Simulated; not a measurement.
# NiO2, r2SCAN: a self-consistent calculation at fixed positions

Program: an electronic-structure code (development build), plane waves with its own PAW datasets. The cell is a known structure type with other elements put in, at an estimated volume. It was generated, and needn't be a real material.

## Input

Lengths are in Å, energies in eV and positions fractional. Keys for the starting density, mixing and convergence are left out.

```yaml
crystal:
  lattice:
    - [2.479102, 0.0, 0.0]
    - [-1.239551, 0.715656, 4.164657]
    - [1.239551, -2.146967, 0.0]
  atoms:
    - { symbol: Ni, position: [0.0, 0.0, 0.0] }
    - { symbol: O, position: [0.25, 0.75, 0.25] }
    - { symbol: O, position: [0.75, 0.25, 0.75] }
kpoints:
  mp_grid: { grid: [8, 4, 8], shift: [0.5, 0.5, 0.5] }
magnetization:
  spin_polarized: false
scf:
  occupations: { method: fermi_dirac }
  lower_state_search: "off"
hamiltonian:
  pseudopotentials: { kind: paw }
  xc: r2scan
basis:
  ecutwfc: 500
```

## Result

- Free energy: -6978.4653 eV per cell, -2326.1551 eV per atom (its zero depends on the PAW datasets)
- Energy extrapolated to zero smearing: -6978.4653 eV per cell
- Valence electrons: 30
- k-points at the start of the run: 72
- Spin: not polarised

Electrons near each atom are the smooth valence density's integral over a sphere (radii in Å: Ni 1.38, O 0.95). The spheres may overlap, only waves up to 11 Å⁻¹ are summed, and the values aren't ionic charges.

| Atom | Electrons |
|---|---|
| Ni 1 | 20.87 |
| O 2 | 5.82 |
| O 3 | 5.82 |

Long-wave Fourier components of the smooth valence density, as its integral over the cell times exp(-iG·r), in electrons:

| h k l | d, Å | Re | Im |
|---|---|---|---|
| 0 1 0 | 4.165 | 15.1 | 0.00 |
| 0 0 1 | 2.116 | 10.9 | 0.00 |
| 1 0 0 | 2.116 | 10.9 | 0.00 |
| 1 -1 1 | 2.116 | 10.9 | 0.00 |
| 0 2 0 | 2.082 | 4.48 | 0.00 |
| 0 1 -1 | 2.030 | 4.37 | 0.00 |
| 1 0 1 | 2.030 | 4.37 | 0.00 |
| 1 -1 0 | 2.030 | 4.37 | 0.00 |
| 0 1 1 | 1.769 | 14.4 | 0.00 |
| 1 -2 1 | 1.769 | 14.4 | 0.00 |
| 1 1 0 | 1.769 | 14.4 | 0.00 |
| 0 2 -1 | 1.628 | 8.55 | 0.00 |
| 1 1 1 | 1.628 | 8.55 | 0.00 |
| 1 -2 0 | 1.628 | 8.55 | 0.00 |

This state isn't known to be the ground state.
